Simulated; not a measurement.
# NdBi2O4Br, r2SCAN: a self-consistent calculation at fixed positions

Program: an electronic-structure code (development build), plane waves with its own PAW datasets. The cell is a slab in vacuum. It was generated, and needn't be a real material.

## Input

Lengths are in Å, energies in eV and positions fractional. Keys for the starting density, mixing and convergence are left out.

```yaml
crystal:
  lattice:
    - [9.475669, 0.0, 0.0]
    - [-0.092827, 3.889005, 0.0]
    - [0.0, 0.0, 19.34183638]
  atoms:
    - { symbol: Nd, position: [0.992085, 0.002076, 0.44473494], spin: 3.0 }
    - { symbol: Bi, position: [0.690421, 0.504879, 0.55972307] }
    - { symbol: Bi, position: [0.271376, 0.448504, 0.55594412] }
    - { symbol: O, position: [0.82185, 0.506013, 0.43946189] }
    - { symbol: O, position: [0.84649, 0.953691, 0.56053811] }
    - { symbol: O, position: [0.155972, 0.546585, 0.44363744] }
    - { symbol: O, position: [0.138932, 0.008188, 0.55012798] }
    - { symbol: Br, position: [0.500179, 0.002908, 0.45045315] }
kpoints:
  mp_grid: { grid: [2, 5, 1], shift: [0.5, 0.5, 0.0] }
magnetization:
  spin_polarized: true
scf:
  occupations: { method: fermi_dirac, width: 0.0656 }
hamiltonian:
  pseudopotentials: { kind: paw }
  xc: r2scan
efield:
  axis: 3
  dipole_correction: true
  amplitude: 0.066
basis:
  ecutwfc: 500
```

## Result

- Free energy: -37233.6096 eV per cell, -4654.2012 eV per atom (its zero depends on the PAW datasets)
- Energy extrapolated to zero smearing: -37233.6094 eV per cell
- Valence electrons: 75
- k-points at the start of the run: 5
- Spin: collinear
- Total spin moment of the cell: about 3.0 μB

Electrons near each atom are the smooth valence density's integral over a sphere (radii in Å: Nd 1.40, Bi 1.40, O 0.95, Br 1.40). The spheres may overlap, only waves up to 11 Å⁻¹ are summed, and the values aren't ionic charges. The spin moments are the program's own, from other spheres that don't overlap.

| Atom | Electrons | Spin moment, μB |
|---|---|---|
| Nd 1 | 11.34 | 2.94 |
| Bi 2 | 12.47 | 0.01 |
| Bi 3 | 12.58 | 0.00 |
| O 4 | 5.48 | -0.08 |
| O 5 | 5.48 | 0.00 |
| O 6 | 5.52 | -0.05 |
| O 7 | 5.59 | -0.01 |
| Br 8 | 5.94 | 0.00 |

Long-wave Fourier components of the smooth valence density, as its integral over the cell times exp(-iG·r), in electrons:

| h k l | d, Å | Re | Im |
|---|---|---|---|
| 0 0 1 | 19.342 | -69.3 | 3.34 |
| 0 0 2 | 9.671 | 53.7 | -5.90 |
| 1 0 0 | 9.473 | 12.3 | 0.62 |
| 1 0 1 | 8.507 | -11.4 | -4.39 |
| 1 0 -1 | 8.507 | -11.5 | 3.78 |
| 1 0 2 | 6.767 | 8.83 | 6.77 |
| 1 0 -2 | 6.767 | 9.27 | -7.81 |
| 0 0 3 | 6.447 | -32.0 | 7.19 |
| 1 0 3 | 5.330 | -4.99 | -7.46 |
| 1 0 -3 | 5.330 | -6.01 | 10.6 |
| 0 0 4 | 4.835 | 9.08 | -7.18 |
| 2 0 0 | 4.737 | -12.5 | -4.59 |
| 2 0 1 | 4.601 | 13.1 | -5.65 |
| 2 0 -1 | 4.601 | 9.87 | 14.4 |

This state isn't known to be the ground state. An open f shell has many self-consistent states, and a run often ends in a higher one.
